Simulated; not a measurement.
# F8Na2Au2, r2SCAN: a self-consistent calculation at fixed positions

Program: an electronic-structure code (development build), plane waves with its own PAW datasets. The cell is strained, with displaced atoms. It was generated, and needn't be a real material.

## Input

Lengths are in Å, energies in eV and positions fractional. Keys for the starting density, mixing and convergence are left out.

```yaml
crystal:
  lattice:
    - [0.033593, 5.666587, -0.042279]
    - [5.654261, 0.033593, 0.03313]
    - [2.813117, 2.889409, -5.187025]
  atoms:
    - { symbol: F, position: [0.806489, 0.3053, 0.713784] }
    - { symbol: F, position: [0.316115, 0.454454, 0.742724] }
    - { symbol: F, position: [0.472796, 0.964581, 0.729834] }
    - { symbol: F, position: [0.971897, 0.836566, 0.720718] }
    - { symbol: F, position: [0.716968, 0.545521, 0.250487] }
    - { symbol: F, position: [0.199579, 0.696582, 0.274724] }
    - { symbol: F, position: [0.041465, 0.202322, 0.264719] }
    - { symbol: F, position: [0.542477, 0.036343, 0.278974] }
    - { symbol: Na, position: [0.25042, 0.259642, 0.469421] }
    - { symbol: Na, position: [0.728034, 0.752151, 0.518555] }
    - { symbol: Au, position: [0.496207, 0.010207, 0.993921] }
    - { symbol: Au, position: [0.005034, 0.491596, 0.002374] }
kpoints:
  mp_grid: { grid: [4, 4, 4], shift: [0.0, 0.5, 0.5] }
magnetization:
  spin_polarized: false
scf:
  occupations: { method: fermi_dirac }
  lower_state_search: "off"
hamiltonian:
  pseudopotentials: { kind: paw }
  xc: r2scan
basis:
  ecutwfc: 500
```

## Result

- Free energy: -35781.3752 eV per cell, -2981.7813 eV per atom (its zero depends on the PAW datasets)
- Energy extrapolated to zero smearing: -35781.3751 eV per cell
- Valence electrons: 112
- k-points at the start of the run: 32
- Spin: not polarised

Electrons near each atom are the smooth valence density's integral over a sphere (radii in Å: F 0.96, Na 1.40, Au 1.40). The spheres may overlap, only waves up to 11 Å⁻¹ are summed, and the values aren't ionic charges.

| Atom | Electrons |
|---|---|
| F 1 | 6.71 |
| F 2 | 6.74 |
| F 3 | 6.72 |
| F 4 | 6.66 |
| F 5 | 6.76 |
| F 6 | 6.70 |
| F 7 | 6.74 |
| F 8 | 6.68 |
| Na 9 | 8.33 |
| Na 10 | 8.31 |
| Au 11 | 18.02 |
| Au 12 | 18.26 |

Long-wave Fourier components of the smooth valence density, as the integral over the cell of the density times exp(-iG·r), in electrons:

| h k l | d, Å | Re | Im |
|---|---|---|---|
| 0 0 1 | 5.182 | 9.15 | -0.31 |
| 1 0 1 | 5.003 | -1.53 | -3.36 |
| 0 1 0 | 4.988 | 0.78 | -2.40 |
| 1 0 0 | 4.940 | -0.75 | -0.52 |
| 0 1 1 | 4.938 | -2.46 | 0.56 |
| 1 1 1 | 4.026 | -25.2 | 2.97 |
| 1 -1 0 | 3.978 | -23.6 | 2.05 |
| 1 -1 1 | 3.185 | -35.0 | -0.45 |
| 1 1 2 | 3.183 | -38.9 | -3.25 |
| 1 1 0 | 3.176 | -36.5 | -0.25 |
| 1 -1 -1 | 3.127 | -34.0 | -2.28 |
| 1 0 2 | 2.970 | 6.27 | -3.02 |
| 0 1 -1 | 2.964 | 0.02 | -3.19 |
| 0 1 2 | 2.932 | 2.66 | 1.00 |

This state isn't known to be the ground state.
